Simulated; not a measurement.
# F6Rb2KCr, a composed functional: a self-consistent calculation at fixed positions

Program: an electronic-structure code (development build), plane waves with its own PAW datasets. The cell is strained, with displaced atoms. It was generated, and needn't be a real material.

## Input

Lengths are in Å, energies in eV and positions fractional. Keys for the starting density, mixing and convergence are left out.

```yaml
crystal:
  lattice:
    - [-0.00302, 4.476698, 4.504615]
    - [4.544959, -0.004051, 4.505646]
    - [4.553551, 4.48632, -0.012643]
  atoms:
    - { symbol: F, position: [0.773004, 0.224997, 0.225794] }
    - { symbol: F, position: [0.221332, 0.784662, 0.218067] }
    - { symbol: F, position: [0.227388, 0.777985, 0.774441] }
    - { symbol: F, position: [0.774908, 0.222359, 0.784471] }
    - { symbol: F, position: [0.227943, 0.216033, 0.774453] }
    - { symbol: F, position: [0.785114, 0.776804, 0.216206] }
    - { symbol: Rb, position: [0.252729, 0.248902, 0.244997] }
    - { symbol: Rb, position: [0.755606, 0.751934, 0.747663] }
    - { symbol: K, position: [0.508755, 0.487586, 0.501616] }
    - { symbol: Cr, position: [0.995376, 0.998972, 0.001405] }
kpoints:
  mp_grid: { grid: [4, 4, 4], shift: [0.0, 0.5, 0.5] }
magnetization:
  spin_polarized: false
scf:
  occupations: { method: fermi_dirac }
  lower_state_search: "off"
hamiltonian:
  pseudopotentials: { kind: paw }
  xc:
    exchange: { pbe: { weight: 1.0, kappa: 1.014, mu: 0.1478 } }
    correlation: pbe
basis:
  ecutwfc: 420
```

## Result

- Free energy: -16147.6577 eV per cell, -1614.7658 eV per atom (its zero depends on the PAW datasets)
- Energy extrapolated to zero smearing: -16147.4515 eV per cell
- Valence electrons: 83
- k-points at the start of the run: 32
- Spin: not polarised

Electrons near each atom are the smooth valence density's integral over a sphere (radii in Å: F 0.96, Rb 1.40, K 1.40, Cr 1.40). The spheres may overlap, only waves up to 11 Å⁻¹ are summed, and the values aren't ionic charges.

| Atom | Electrons |
|---|---|
| F 1 | 6.67 |
| F 2 | 6.68 |
| F 3 | 6.67 |
| F 4 | 6.69 |
| F 5 | 6.68 |
| F 6 | 6.69 |
| Rb 7 | 7.44 |
| Rb 8 | 7.44 |
| K 9 | 7.93 |
| Cr 10 | 13.65 |

Long-wave Fourier components of the smooth valence density, as its integral over the cell times exp(-iG·r), in electrons:

| h k l | d, Å | Re | Im |
|---|---|---|---|
| 0 0 1 | 5.225 | 11.9 | 0.03 |
| 0 1 0 | 5.212 | 12.0 | -0.51 |
| 1 0 0 | 5.210 | 11.2 | 0.62 |
| 1 1 1 | 5.206 | 11.4 | 0.15 |
| 0 1 1 | 4.551 | 19.1 | 0.58 |
| 1 1 0 | 4.511 | 19.4 | 0.85 |
| 1 0 1 | 4.484 | 19.4 | -0.39 |
| 1 0 -1 | 3.208 | 13.8 | 0.66 |
| 1 2 1 | 3.200 | 14.0 | 0.14 |
| 1 1 2 | 3.196 | 14.0 | 1.21 |
| 1 -1 0 | 3.192 | 13.7 | -1.88 |
| 0 1 -1 | 3.185 | 14.2 | 0.51 |
| 2 1 1 | 3.175 | 13.9 | 0.27 |
| 0 1 2 | 2.742 | 3.18 | -0.26 |

This state isn't known to be the ground state.
